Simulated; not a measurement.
# SbMn3N, a composed functional: a self-consistent calculation at fixed positions

Program: an electronic-structure code (development build), plane waves with its own PAW datasets. The cell is a known structure type with other elements put in, at an estimated volume. It was generated, and needn't be a real material.

## Input

Lengths are in Å, energies in eV and positions fractional. Keys for the starting density, mixing and convergence are left out.

```yaml
crystal:
  lattice:
    - [4.115112, 0.0, 0.0]
    - [0.0, 4.115112, 0.0]
    - [0.0, 0.0, 4.115112]
  atoms:
    - { symbol: Sb, position: [0.0, 0.0, 0.0] }
    - { symbol: Mn, position: [0.0, 0.5, 0.5] }
    - { symbol: Mn, position: [0.5, 0.0, 0.5] }
    - { symbol: Mn, position: [0.5, 0.5, 0.0] }
    - { symbol: "N", position: [0.5, 0.5, 0.5] }
kpoints:
  mp_grid: { grid: [3, 3, 3], shift: [0, 0, 0] }
magnetization:
  spin_polarized: false
scf:
  occupations: { method: fermi_dirac }
hamiltonian:
  pseudopotentials: { kind: paw }
  xc: { exchange: pbe, correlation: pbe, exx: { coeff: 0.289 } }
basis:
  ecutwfc: 420
```

## Result

The hybrid ran on the mesh above. Its free energy and density were then corrected to a 5×5×5 mesh, by adding the change that a PBE run showed between the two meshes.

- Free energy: -18557.7651 eV per cell, -3711.5530 eV per atom (its zero depends on the PAW datasets)
- Valence electrons: 65
- k-points at the start of the run: 4
- Spin: not polarised

Electrons near each atom are the smooth valence density's integral over a sphere (radii in Å: Sb 1.40, Mn 1.40, N 1.02). The spheres may overlap, only waves up to 11 Å⁻¹ are summed, and the values aren't ionic charges.

| Atom | Electrons |
|---|---|
| Sb 1 | 12.99 |
| Mn 2 | 14.64 |
| Mn 3 | 14.64 |
| Mn 4 | 14.64 |
| N 5 | 4.91 |

Long-wave Fourier components of the smooth valence density, as its integral over the cell times exp(-iG·r), in electrons:

| h k l | d, Å | Re | Im |
|---|---|---|---|
| 0 0 1 | 4.115 | -5.18 | 0.00 |
| 0 1 0 | 4.115 | -5.18 | 0.00 |
| 1 0 0 | 4.115 | -5.18 | 0.00 |
| 0 1 1 | 2.910 | 1.53 | 0.00 |
| 0 1 -1 | 2.910 | 1.53 | 0.00 |
| 1 0 1 | 2.910 | 1.53 | 0.00 |
| 1 0 -1 | 2.910 | 1.53 | 0.00 |
| 1 1 0 | 2.910 | 1.53 | 0.00 |
| 1 -1 0 | 2.910 | 1.53 | 0.00 |
| 1 1 1 | 2.376 | 30.8 | 0.00 |
| 1 1 -1 | 2.376 | 30.8 | 0.00 |
| 1 -1 1 | 2.376 | 30.8 | 0.00 |
| 1 -1 -1 | 2.376 | 30.8 | 0.00 |
| 0 0 2 | 2.058 | 31.2 | 0.00 |

This state isn't known to be the ground state.
